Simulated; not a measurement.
# Pt4Mn4Sb4, PBE: a self-consistent calculation at fixed positions

Program: an electronic-structure code (development build), plane waves with its own PAW datasets. The cell is strained, with displaced atoms. It was generated, and needn't be a real material.

## Input

Lengths are in Å, energies in eV and positions fractional. Keys for the starting density, mixing and convergence are left out.

```yaml
crystal:
  lattice:
    - [-6.109051, -0.121122, -0.087775]
    - [0.087775, 0.068881, 6.149625]
    - [3.219535, 6.185943, 3.187581]
  atoms:
    - { symbol: Pt, position: [0.799396, 0.145206, 0.215186] }
    - { symbol: Pt, position: [0.419808, 0.558171, 0.236434] }
    - { symbol: Pt, position: [0.624064, 0.837824, 0.758302] }
    - { symbol: Pt, position: [0.170544, 0.410245, 0.733832] }
    - { symbol: Mn, position: [0.987521, 0.992522, 0.009845] }
    - { symbol: Mn, position: [0.484555, 0.500548, 0.005914] }
    - { symbol: Mn, position: [0.773033, 0.72427, 0.538122] }
    - { symbol: Mn, position: [0.301976, 0.271017, 0.482641] }
    - { symbol: Sb, position: [0.71875, 0.280017, 0.542884] }
    - { symbol: Sb, position: [0.226632, 0.783888, 0.437595] }
    - { symbol: Sb, position: [0.981609, 0.453674, 0.011471] }
    - { symbol: Sb, position: [0.452388, 0.053586, 0.944891] }
kpoints:
  mp_grid: { grid: [4, 4, 3], shift: [0.0, 0.5, 0.5] }
magnetization:
  spin_polarized: false
scf:
  occupations: { method: fermi_dirac }
  lower_state_search: "off"
hamiltonian:
  pseudopotentials: { kind: paw }
  xc: pbe
basis:
  ecutwfc: 420
```

## Result

- Free energy: -91616.5823 eV per cell, -7634.7152 eV per atom (its zero depends on the PAW datasets)
- Energy extrapolated to zero smearing: -91616.1598 eV per cell
- Valence electrons: 192
- k-points at the start of the run: 24
- Spin: not polarised

Electrons near each atom are the smooth valence density's integral over a sphere (radii in Å: Pt 1.40, Mn 1.40, Sb 1.40). The spheres may overlap, only waves up to 11 Å⁻¹ are summed, and the values aren't ionic charges.

| Atom | Electrons |
|---|---|
| Pt 1 | 17.26 |
| Pt 2 | 17.69 |
| Pt 3 | 17.19 |
| Pt 4 | 17.45 |
| Mn 5 | 14.31 |
| Mn 6 | 15.19 |
| Mn 7 | 14.36 |
| Mn 8 | 14.69 |
| Sb 9 | 13.73 |
| Sb 10 | 13.20 |
| Sb 11 | 13.30 |
| Sb 12 | 13.51 |

Long-wave Fourier components of the smooth valence density, as its integral over the cell times exp(-iG·r), in electrons:

| h k l | d, Å | Re | Im |
|---|---|---|---|
| 0 0 1 | 6.086 | 5.02 | 2.68 |
| 1 0 -1 | 5.544 | 4.31 | 2.06 |
| 0 1 1 | 5.535 | -1.38 | -3.73 |
| 0 1 0 | 5.440 | -13.6 | -8.94 |
| 1 0 0 | 5.372 | -14.7 | 2.53 |
| 1 -1 -1 | 4.393 | 3.41 | 11.8 |
| 1 1 0 | 4.272 | 3.22 | 13.4 |
| 1 -1 -2 | 3.638 | -3.59 | -47.1 |
| 1 1 -1 | 3.517 | 7.61 | 47.6 |
| 1 -1 0 | 3.490 | 12.9 | 28.1 |
| 1 1 1 | 3.476 | 13.2 | -57.4 |
| 1 0 -2 | 3.442 | -12.5 | 6.15 |
| 0 1 2 | 3.421 | -5.42 | 4.26 |
| 0 1 -1 | 3.353 | 9.97 | -7.08 |

This state isn't known to be the ground state.
